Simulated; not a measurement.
# Rb2NaCrF6, r2SCAN +U: a self-consistent calculation at fixed positions

Program: an electronic-structure code (development build), plane waves with its own PAW datasets. The cell is strained, with displaced atoms. It was generated, and needn't be a real material.

## Input

Lengths are in Å, energies in eV and positions fractional. Keys for the starting density, mixing and convergence are left out.

```yaml
crystal:
  lattice:
    - [-0.013489, 4.273483, 4.285962]
    - [4.252005, -0.010591, 4.283064]
    - [4.274566, 4.293147, -0.033153]
  atoms:
    - { symbol: Rb, position: [0.248599, 0.230909, 0.266478] }
    - { symbol: Rb, position: [0.7499, 0.734005, 0.749142] }
    - { symbol: Na, position: [0.511155, 0.483998, 0.486169] }
    - { symbol: Cr, position: [0.97075, 0.987363, 0.04484] }
    - { symbol: F, position: [0.78063, 0.211771, 0.23225] }
    - { symbol: F, position: [0.208451, 0.750935, 0.240159] }
    - { symbol: F, position: [0.178103, 0.807708, 0.769136] }
    - { symbol: F, position: [0.793516, 0.188495, 0.730267] }
    - { symbol: F, position: [0.218932, 0.201621, 0.803066] }
    - { symbol: F, position: [0.763269, 0.789631, 0.197992] }
kpoints:
  mp_grid: { grid: [4, 4, 4], shift: [0.5, 0.5, 0.5] }
magnetization:
  spin_polarized: true
scf:
  occupations: { method: gaussian, width: 0.0208 }
hamiltonian:
  pseudopotentials: { kind: paw }
  xc: r2scan
  hubbard:
    projectors: all-electron-ortho-atomic
    sites: [{ species: Cr, l: d, u_eff: 4.18 }]
basis:
  ecutwfc: 500
```

## Result

- Free energy: -16296.6705 eV per cell, -1629.6670 eV per atom (its zero depends on the PAW datasets)
- Energy extrapolated to zero smearing: -16296.6705 eV per cell
- Valence electrons: 83
- k-points at the start of the run: 32
- Spin: collinear
- Total spin moment of the cell: about 3.0 μB

Electrons near each atom are the smooth valence density's integral over a sphere (radii in Å: Rb 1.40, Na 1.40, Cr 1.40, F 0.96). The spheres may overlap, only waves up to 11 Å⁻¹ are summed, and the values aren't ionic charges. The spin moments are the program's own, from other spheres that don't overlap.

| Atom | Electrons | Spin moment, μB |
|---|---|---|
| Rb 1 | 7.46 | 0.00 |
| Rb 2 | 7.46 | 0.00 |
| Na 3 | 8.31 | 0.00 |
| Cr 4 | 14.58 | 2.27 |
| F 5 | 6.82 | 0.03 |
| F 6 | 6.77 | 0.01 |
| F 7 | 6.75 | 0.00 |
| F 8 | 6.73 | -0.01 |
| F 9 | 6.74 | 0.00 |
| F 10 | 6.82 | 0.03 |

Eigenvalues of the Hubbard occupation matrices (spin up; spin down):

- Cr 4 3d: 0.22 0.24 0.98 0.98 0.98; 0.08 0.08 0.09 0.17 0.20

Long-wave Fourier components of the smooth valence density, as the integral over the cell of the density times exp(-iG·r), in electrons:

| h k l | d, Å | Re | Im |
|---|---|---|---|
| 0 0 1 | 4.979 | 7.95 | -3.69 |
| 1 0 0 | 4.948 | 13.0 | 3.17 |
| 0 1 0 | 4.944 | 13.8 | 0.43 |
| 1 1 1 | 4.928 | 7.11 | -0.70 |
| 1 1 0 | 4.301 | 19.8 | 3.93 |
| 1 0 1 | 4.288 | 19.0 | 0.69 |
| 0 1 1 | 4.270 | 19.2 | 3.04 |
| 0 1 -1 | 3.047 | 14.5 | 2.75 |
| 1 0 -1 | 3.043 | 14.0 | 0.52 |
| 1 1 2 | 3.029 | 13.2 | -5.12 |
| 2 1 1 | 3.026 | 13.8 | 0.17 |
| 1 -1 0 | 3.023 | 16.4 | -0.54 |
| 1 2 1 | 3.018 | 13.2 | 7.31 |
| 1 1 -1 | 2.603 | -5.29 | 4.17 |

This state isn't known to be the ground state.
